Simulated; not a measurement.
# TaGa3, PBE: a self-consistent calculation at fixed positions

Program: an electronic-structure code (development build), plane waves with its own PAW datasets. The cell is strained, with displaced atoms. It was generated, and needn't be a real material.

## Input

Lengths are in Å, energies in eV and positions fractional. Keys for the starting density, mixing and convergence are left out.

```yaml
crystal:
  lattice:
    - [0.017628, 3.734912, -0.008236]
    - [3.713787, 0.017628, 0.001871]
    - [1.863563, 1.885712, -4.318229]
  atoms:
    - { symbol: Ta, position: [0.001629, 0.008598, 0.99805] }
    - { symbol: Ga, position: [0.742172, 0.245008, 0.512565] }
    - { symbol: Ga, position: [0.235909, 0.752801, 0.497185] }
    - { symbol: Ga, position: [0.502916, 0.506523, 0.993263] }
kpoints:
  mp_grid: { grid: [5, 5, 4], shift: [0.5, 0.0, 0.0] }
magnetization:
  spin_polarized: false
scf:
  occupations: { method: fermi_dirac }
  lower_state_search: "off"
hamiltonian:
  pseudopotentials: { kind: paw }
  xc: pbe
basis:
  ecutwfc: 420
```

## Result

- Free energy: -21281.8000 eV per cell, -5320.4500 eV per atom (its zero depends on the PAW datasets)
- Energy extrapolated to zero smearing: -21281.7857 eV per cell
- Valence electrons: 52
- k-points at the start of the run: 51
- Spin: not polarised

Electrons near each atom are the smooth valence density's integral over a sphere (radii in Å: Ta 1.40, Ga 1.40). The spheres may overlap, only waves up to 11 Å⁻¹ are summed, and the values aren't ionic charges.

| Atom | Electrons |
|---|---|
| Ta 1 | 11.32 |
| Ga 2 | 12.33 |
| Ga 3 | 12.32 |
| Ga 4 | 12.40 |

Long-wave Fourier components of the smooth valence density, as its integral over the cell times exp(-iG·r), in electrons:

| h k l | d, Å | Re | Im |
|---|---|---|---|
| 0 0 1 | 4.315 | -1.52 | 1.22 |
| 1 0 1 | 3.433 | -3.40 | -0.27 |
| 1 0 0 | 3.422 | -1.71 | 0.12 |
| 0 1 0 | 3.413 | -1.63 | -0.02 |
| 0 1 1 | 3.410 | -1.65 | -0.34 |
| 1 1 1 | 2.646 | -2.83 | -1.21 |
| 1 -1 0 | 2.621 | -2.85 | -0.61 |
| 1 0 2 | 2.284 | -1.53 | -0.43 |
| 0 1 -1 | 2.275 | -4.44 | 0.30 |
| 1 0 -1 | 2.274 | -2.90 | 0.41 |
| 0 1 2 | 2.273 | -4.44 | -0.40 |
| 1 1 2 | 2.258 | 27.0 | 0.24 |
| 1 1 0 | 2.253 | 26.9 | 0.42 |
| 1 -1 1 | 2.244 | 26.8 | 1.20 |

This state isn't known to be the ground state.
